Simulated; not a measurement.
# Yb2Au2Sb2, r2SCAN: a self-consistent calculation at fixed positions

Program: an electronic-structure code (development build), plane waves with its own PAW datasets. The cell matches entry 1510287 of the Crystallography Open Database, at 1.013 times its volume per atom.

## Input

Lengths are in Å, energies in eV and positions fractional. Keys for the starting density, mixing and convergence are left out.

```yaml
crystal:
  lattice:
    - [4.4717, 0.0, 0.0]
    - [-2.23585, 3.872611, 0.0]
    - [0.0, 0.0, 8.030378]
  atoms:
    - { symbol: Yb, position: [0.0, 0.0, 0.25] }
    - { symbol: Yb, position: [0.0, 0.0, 0.75] }
    - { symbol: Au, position: [0.3333, 0.6667, 0.044] }
    - { symbol: Au, position: [0.6666, 0.3333, 0.544] }
    - { symbol: Sb, position: [0.3333, 0.6667, 0.48] }
    - { symbol: Sb, position: [0.6666, 0.3333, 0.98] }
kpoints:
  mp_grid: { grid: [5, 5, 3], shift: [0.0, 0.0, 0.0] }
magnetization:
  spin_polarized: false
scf:
  occupations: { method: gaussian, width: 0.2151 }
  lower_state_search: standard
hamiltonian:
  pseudopotentials: { kind: paw }
  xc: r2scan
basis:
  ecutwfc: 500
```

## Result

- Free energy: -66942.0791 eV per cell, -11157.0132 eV per atom (its zero depends on the PAW datasets)
- Energy extrapolated to zero smearing: -66942.0508 eV per cell
- Valence electrons: 116
- k-points at the start of the run: 24
- Spin: not polarised

Electrons near each atom are the smooth valence density's integral over a sphere (radii in Å: Yb 1.40, Au 1.40, Sb 1.40). The spheres may overlap, only waves up to 11 Å⁻¹ are summed, and the values aren't ionic charges.

| Atom | Electrons |
|---|---|
| Yb 1 | 22.06 |
| Yb 2 | 22.06 |
| Au 3 | 18.09 |
| Au 4 | 18.09 |
| Sb 5 | 13.38 |
| Sb 6 | 13.38 |

Long-wave Fourier components of the smooth valence density, as its integral over the cell times exp(-iG·r), in electrons:

| h k l | d, Å | Re | Im |
|---|---|---|---|
| 0 0 2 | 4.015 | 7.55 | -9.70 |
| 0 1 0 | 3.873 | 12.5 | 0.00 |
| 1 0 0 | 3.873 | 12.5 | -0.01 |
| 1 -1 0 | 3.873 | 12.5 | -0.01 |
| 0 1 1 | 3.488 | 8.47 | 4.83 |
| 0 1 -1 | 3.488 | -8.47 | 4.83 |
| 1 0 1 | 3.488 | -8.47 | -4.84 |
| 1 0 -1 | 3.488 | 8.47 | -4.83 |
| 1 -1 1 | 3.488 | 8.47 | 4.84 |
| 1 -1 -1 | 3.488 | -8.47 | 4.83 |
| 0 1 2 | 2.787 | -48.8 | 3.62 |
| 0 1 -2 | 2.787 | -48.8 | -3.62 |
| 1 0 2 | 2.787 | -48.8 | 3.62 |
| 1 0 -2 | 2.787 | -48.8 | -3.63 |

This state isn't known to be the ground state.
